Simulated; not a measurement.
# ScSnPd2, a composed functional: a self-consistent calculation at fixed positions

Program: an electronic-structure code (development build), plane waves with its own PAW datasets. The cell is a known structure type with other elements put in, at an estimated volume. It was generated, and needn't be a real material.

## Input

Lengths are in Å, energies in eV and positions fractional. Keys for the starting density, mixing and convergence are left out.

```yaml
crystal:
  lattice:
    - [0.0, 3.222506, 3.222506]
    - [3.222506, 0.0, 3.222506]
    - [3.222506, 3.222506, 0.0]
  atoms:
    - { symbol: Sc, position: [0.5, 0.5, 0.5] }
    - { symbol: Sn, position: [0.0, 0.0, 0.0] }
    - { symbol: Pd, position: [0.25, 0.25, 0.25] }
    - { symbol: Pd, position: [0.75, 0.75, 0.75] }
kpoints:
  mp_grid: { grid: [5, 5, 5], shift: [0.0, 0.0, 0.0] }
magnetization:
  spin_polarized: false
scf:
  occupations: { method: fermi_dirac }
  lower_state_search: "off"
hamiltonian:
  pseudopotentials: { kind: paw }
  xc: { exchange: r2scan, correlation: pbesol }
basis:
  ecutwfc: 500
```

## Result

- Free energy: -22183.2124 eV per cell, -5545.8031 eV per atom (its zero depends on the PAW datasets)
- Energy extrapolated to zero smearing: -22183.1763 eV per cell
- Valence electrons: 61
- k-points at the start of the run: 10
- Spin: not polarised

Electrons near each atom are the smooth valence density's integral over a sphere (radii in Å: Sc 1.40, Sn 1.40, Pd 1.40). The spheres may overlap, only waves up to 11 Å⁻¹ are summed, and the values aren't ionic charges.

| Atom | Electrons |
|---|---|
| Sc 1 | 9.64 |
| Sn 2 | 12.44 |
| Pd 3 | 17.51 |
| Pd 4 | 17.51 |

Long-wave Fourier components of the smooth valence density, as its integral over the cell times exp(-iG·r), in electrons:

| h k l | d, Å | Re | Im |
|---|---|---|---|
| 0 0 1 | 3.721 | 2.21 | 0.00 |
| 0 1 0 | 3.721 | 2.21 | 0.00 |
| 1 0 0 | 3.721 | 2.21 | 0.00 |
| 1 1 1 | 3.721 | 2.21 | 0.00 |
| 0 1 1 | 3.223 | -9.39 | 0.00 |
| 1 0 1 | 3.223 | -9.39 | 0.00 |
| 1 1 0 | 3.223 | -9.39 | 0.00 |
| 1 2 1 | 2.279 | 28.6 | 0.00 |
| 2 1 1 | 2.279 | 28.6 | 0.00 |
| 0 1 -1 | 2.279 | 28.6 | 0.00 |
| 1 0 -1 | 2.279 | 28.6 | 0.00 |
| 1 1 2 | 2.279 | 28.6 | 0.00 |
| 1 -1 0 | 2.279 | 28.6 | 0.00 |
| 1 1 -1 | 1.943 | 1.12 | 0.00 |

This state isn't known to be the ground state.
